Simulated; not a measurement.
# YbCH4O, HSE06: a self-consistent calculation at fixed positions

Program: an electronic-structure code (development build), plane waves with its own PAW datasets. The system is an isolated atom, molecule or cluster in a periodic box.

## Input

Lengths are in Å, energies in eV and positions fractional. Keys for the starting density, mixing and convergence are left out.

```yaml
crystal:
  lattice:
    - [16.669212, 0.0, 0.0]
    - [0.0, 16.669212, 0.0]
    - [0.0, 0.0, 16.669212]
  atoms:
    - { symbol: Yb, position: [0.5, 0.5, 0.5] }
    - { symbol: C, position: [0.631206504, 0.5, 0.591021956] }
    - { symbol: H, position: [0.613752184, 0.5, 0.654039417] }
    - { symbol: H, position: [0.666528704, 0.446542915, 0.577963017] }
    - { symbol: H, position: [0.666528704, 0.553457085, 0.577963017] }
    - { symbol: O, position: [0.37594251, 0.5, 0.586062467] }
    - { symbol: H, position: [0.385824541, 0.5, 0.64345854] }
kpoints:
  mp_grid: { grid: [1, 1, 1], shift: [0, 0, 0] }
magnetization:
  spin_polarized: false
scf:
  occupations: { method: fermi_dirac }
hamiltonian:
  pseudopotentials: { kind: paw }
  xc: hse06
basis:
  ecutwfc: 420
```

## Result

- Free energy: -14674.7571 eV per cell, -2096.3939 eV per atom (its zero depends on the PAW datasets)
- Valence electrons: 38
- k-points at the start of the run: 1
- Spin: not polarised

Electrons near each atom are the smooth valence density's integral over a sphere (radii in Å: Yb 1.40, C 1.06, H 0.66, O 0.95). The spheres may overlap, only waves up to 11 Å⁻¹ are summed, and the values aren't ionic charges.

| Atom | Electrons |
|---|---|
| Yb 1 | 21.99 |
| C 2 | 4.32 |
| H 3 | 0.87 |
| H 4 | 0.87 |
| H 5 | 0.87 |
| O 6 | 5.75 |
| H 7 | 1.05 |

Long-wave Fourier components of the smooth valence density, as its integral over the cell times exp(-iG·r), in electrons:

| h k l | d, Å | Re | Im |
|---|---|---|---|
| 0 0 1 | 16.669 | -34.9 | 8.16 |
| 0 1 0 | 16.669 | -37.4 | 0.00 |
| 1 0 0 | 16.669 | -32.7 | 0.27 |
| 0 1 1 | 11.787 | 34.4 | -7.97 |
| 0 1 -1 | 11.787 | 34.4 | 7.97 |
| 1 0 1 | 11.787 | 30.4 | -5.67 |
| 1 0 -1 | 11.787 | 30.7 | 5.39 |
| 1 1 0 | 11.787 | 32.3 | -0.17 |
| 1 -1 0 | 11.787 | 32.3 | -0.17 |
| 1 1 1 | 9.624 | -30.0 | 5.46 |
| 1 1 -1 | 9.624 | -30.3 | -5.36 |
| 1 -1 1 | 9.624 | -30.0 | 5.46 |
| 1 -1 -1 | 9.624 | -30.3 | -5.36 |
| 0 0 2 | 8.335 | 27.3 | -12.7 |

This state isn't known to be the ground state.
